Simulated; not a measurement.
# MgCl4O10H4Re2Pb2, a composed functional: a self-consistent calculation at fixed positions

Program: an electronic-structure code (development build), plane waves with its own PAW datasets. The cell is a stack of two films. It was generated, and needn't be a real material.

## Input

Lengths are in Å, energies in eV and positions fractional. Keys for the starting density, mixing and convergence are left out.

```yaml
crystal:
  lattice:
    - [4.017764, -0.003552, 0.093511]
    - [0.279956, 5.746714, 0.083335]
    - [0.364344, 0.214592, 15.885393]
  atoms:
    - { symbol: Mg, position: [0.241816, 0.666447, 0.277722] }
    - { symbol: Cl, position: [0.533818, 0.037087, 0.039895] }
    - { symbol: Cl, position: [0.76534, 0.465965, 0.201495] }
    - { symbol: O, position: [0.200963, 0.944146, 0.204609] }
    - { symbol: O, position: [0.097706, 0.553515, 0.039139] }
    - { symbol: H, position: [0.045744, 0.094743, 0.20515] }
    - { symbol: H, position: [0.31654, 0.96121, 0.156092] }
    - { symbol: H, position: [0.248388, 0.401213, 0.036265] }
    - { symbol: H, position: [0.988189, 0.533668, 0.087565] }
    - { symbol: Re, position: [0.895875, 0.59854, 0.673303] }
    - { symbol: Re, position: [0.397852, 0.105337, 0.498171] }
    - { symbol: Pb, position: [0.361838, 0.102963, 0.797779] }
    - { symbol: Pb, position: [0.871851, 0.599715, 0.371032] }
    - { symbol: Cl, position: [0.811888, 0.104814, 0.938494] }
    - { symbol: Cl, position: [0.312006, 0.599997, 0.891997] }
    - { symbol: O, position: [0.790101, 0.60126, 0.557359] }
    - { symbol: O, position: [0.293677, 0.106429, 0.613795] }
    - { symbol: O, position: [0.785543, 0.85575, 0.730828] }
    - { symbol: O, position: [0.290057, 0.851934, 0.437995] }
    - { symbol: O, position: [0.789653, 0.347606, 0.733866] }
    - { symbol: O, position: [0.289853, 0.358573, 0.438159] }
    - { symbol: O, position: [0.268767, 0.605224, 0.674094] }
    - { symbol: O, position: [0.770937, 0.100106, 0.49647] }
kpoints:
  mp_grid: { grid: [5, 3, 2], shift: [0.5, 0.5, 0.5] }
magnetization:
  spin_polarized: false
scf:
  occupations: { method: fermi_dirac }
  lower_state_search: "off"
hamiltonian:
  pseudopotentials: { kind: paw }
  xc: { exchange: r2scan, correlation: pbe }
basis:
  ecutwfc: 500
```

## Result

- Free energy: -57597.5628 eV per cell, -2504.2419 eV per atom (its zero depends on the PAW datasets)
- Energy extrapolated to zero smearing: -57597.4950 eV per cell
- Valence electrons: 160
- k-points at the start of the run: 15
- Spin: not polarised

Electrons near each atom are the smooth valence density's integral over a sphere (radii in Å: Mg 1.40, Cl 1.28, O 0.95, H 0.66, Re 1.40, Pb 1.40). The spheres may overlap, only waves up to 11 Å⁻¹ are summed, and the values aren't ionic charges.

| Atom | Electrons |
|---|---|
| Mg 1 | 9.71 |
| Cl 2 | 6.37 |
| Cl 3 | 6.28 |
| O 4 | 6.09 |
| O 5 | 6.04 |
| H 6 | 0.85 |
| H 7 | 1.29 |
| H 8 | 0.89 |
| H 9 | 1.37 |
| Re 10 | 15.91 |
| Re 11 | 15.93 |
| Pb 12 | 11.70 |
| Pb 13 | 12.09 |
| Cl 14 | 6.34 |
| Cl 15 | 6.19 |
| O 16 | 5.61 |
| O 17 | 5.63 |
| O 18 | 5.76 |
| O 19 | 5.70 |
| O 20 | 5.78 |
| O 21 | 5.78 |
| O 22 | 6.21 |
| O 23 | 6.23 |

Long-wave Fourier components of the smooth valence density, as its integral over the cell times exp(-iG·r), in electrons:

| h k l | d, Å | Re | Im |
|---|---|---|---|
| 0 0 1 | 15.868 | -29.0 | 13.8 |
| 0 0 2 | 7.934 | -2.43 | -0.61 |
| 0 1 0 | 5.745 | -5.66 | 7.92 |
| 0 1 1 | 5.449 | 12.9 | 3.78 |
| 0 1 -1 | 5.356 | -7.41 | -9.03 |
| 0 0 3 | 5.289 | 2.14 | -11.7 |
| 0 1 2 | 4.714 | 16.9 | -13.9 |
| 0 1 -2 | 4.595 | 13.7 | -19.6 |
| 1 0 0 | 4.010 | 3.24 | -11.8 |
| 0 0 4 | 3.967 | 19.5 | 15.6 |
| 0 1 3 | 3.945 | -36.5 | 23.4 |
| 1 0 1 | 3.930 | -8.63 | -4.37 |
| 1 0 -1 | 3.847 | 10.3 | 4.24 |
| 0 1 -3 | 3.840 | -25.9 | 24.5 |

This state isn't known to be the ground state.
